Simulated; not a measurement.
# F6FeSnTa2Al6, PBE: a self-consistent calculation at fixed positions

Program: an electronic-structure code (development build), plane waves with its own PAW datasets. The cell is a stack of two films. It was generated, and needn't be a real material.

## Input

Lengths are in Å, energies in eV and positions fractional. Keys for the starting density, mixing and convergence are left out.

```yaml
crystal:
  lattice:
    - [4.69027, -0.007254, 0.053696]
    - [-2.337483, -4.703957, -0.120123]
    - [0.137026, 0.22566, 11.422451]
  atoms:
    - { symbol: F, position: [0.188127, 0.008195, 0.127981] }
    - { symbol: F, position: [0.743159, 0.088526, 0.21283] }
    - { symbol: F, position: [0.362696, 0.173221, 0.3947] }
    - { symbol: F, position: [0.328728, 0.518536, 0.142181] }
    - { symbol: F, position: [0.832668, 0.484294, 0.04581] }
    - { symbol: F, position: [0.813884, 0.649535, 0.318179] }
    - { symbol: Fe, position: [0.104387, 0.417833, 0.366436] }
    - { symbol: Sn, position: [0.764151, 0.783702, 0.132562] }
    - { symbol: Ta, position: [0.538701, 0.997051, 0.522571] }
    - { symbol: Ta, position: [0.679672, 0.302843, 0.756493] }
    - { symbol: Al, position: [0.124959, 0.154044, 0.644678] }
    - { symbol: Al, position: [0.288249, 0.480186, 0.886433] }
    - { symbol: Al, position: [0.418149, 0.758356, 0.703895] }
    - { symbol: Al, position: [0.599133, 0.08866, 0.952161] }
    - { symbol: Al, position: [0.82226, 0.576774, 0.578306] }
    - { symbol: Al, position: [0.99086, 0.893983, 0.822768] }
kpoints:
  mp_grid: { grid: [4, 4, 2], shift: [0.5, 0.0, 0.5] }
magnetization:
  spin_polarized: false
scf:
  occupations: { method: fermi_dirac }
  lower_state_search: "off"
hamiltonian:
  pseudopotentials: { kind: paw }
  xc: pbe
basis:
  ecutwfc: 420
```

## Result

- Free energy: -38437.4840 eV per cell, -2402.3428 eV per atom (its zero depends on the PAW datasets)
- Energy extrapolated to zero smearing: -38437.2931 eV per cell
- Valence electrons: 116
- k-points at the start of the run: 16
- Spin: not polarised

Electrons near each atom are the smooth valence density's integral over a sphere (radii in Å: F 0.96, Fe 1.40, Sn 1.40, Ta 1.40, Al 1.40). The spheres may overlap, only waves up to 11 Å⁻¹ are summed, and the values aren't ionic charges.

| Atom | Electrons |
|---|---|
| F 1 | 6.79 |
| F 2 | 6.77 |
| F 3 | 6.66 |
| F 4 | 6.73 |
| F 5 | 6.75 |
| F 6 | 6.63 |
| Fe 7 | 14.90 |
| Sn 8 | 13.25 |
| Ta 9 | 11.12 |
| Ta 10 | 11.46 |
| Al 11 | 2.33 |
| Al 12 | 2.01 |
| Al 13 | 2.54 |
| Al 14 | 2.09 |
| Al 15 | 2.19 |
| Al 16 | 2.15 |

Long-wave Fourier components of the smooth valence density, as its integral over the cell times exp(-iG·r), in electrons:

| h k l | d, Å | Re | Im |
|---|---|---|---|
| 0 0 1 | 11.413 | -3.16 | -25.9 |
| 0 0 2 | 5.707 | -8.41 | -7.68 |
| 0 1 0 | 4.705 | -4.28 | -8.36 |
| 0 1 -1 | 4.412 | -12.1 | 6.74 |
| 0 1 1 | 4.290 | 4.37 | 15.4 |
| 1 0 0 | 4.204 | -0.24 | 12.9 |
| 1 -1 0 | 4.191 | -6.02 | -0.86 |
| 1 -1 1 | 3.984 | 23.3 | -18.9 |
| 1 0 1 | 3.949 | 0.96 | -2.25 |
| 1 0 -1 | 3.940 | 9.36 | 22.6 |
| 1 -1 -1 | 3.885 | 2.49 | 7.59 |
| 0 0 3 | 3.804 | -6.89 | -26.1 |
| 0 1 -2 | 3.703 | -11.0 | 18.7 |
| 0 1 2 | 3.562 | 20.7 | -9.87 |

This state isn't known to be the ground state.
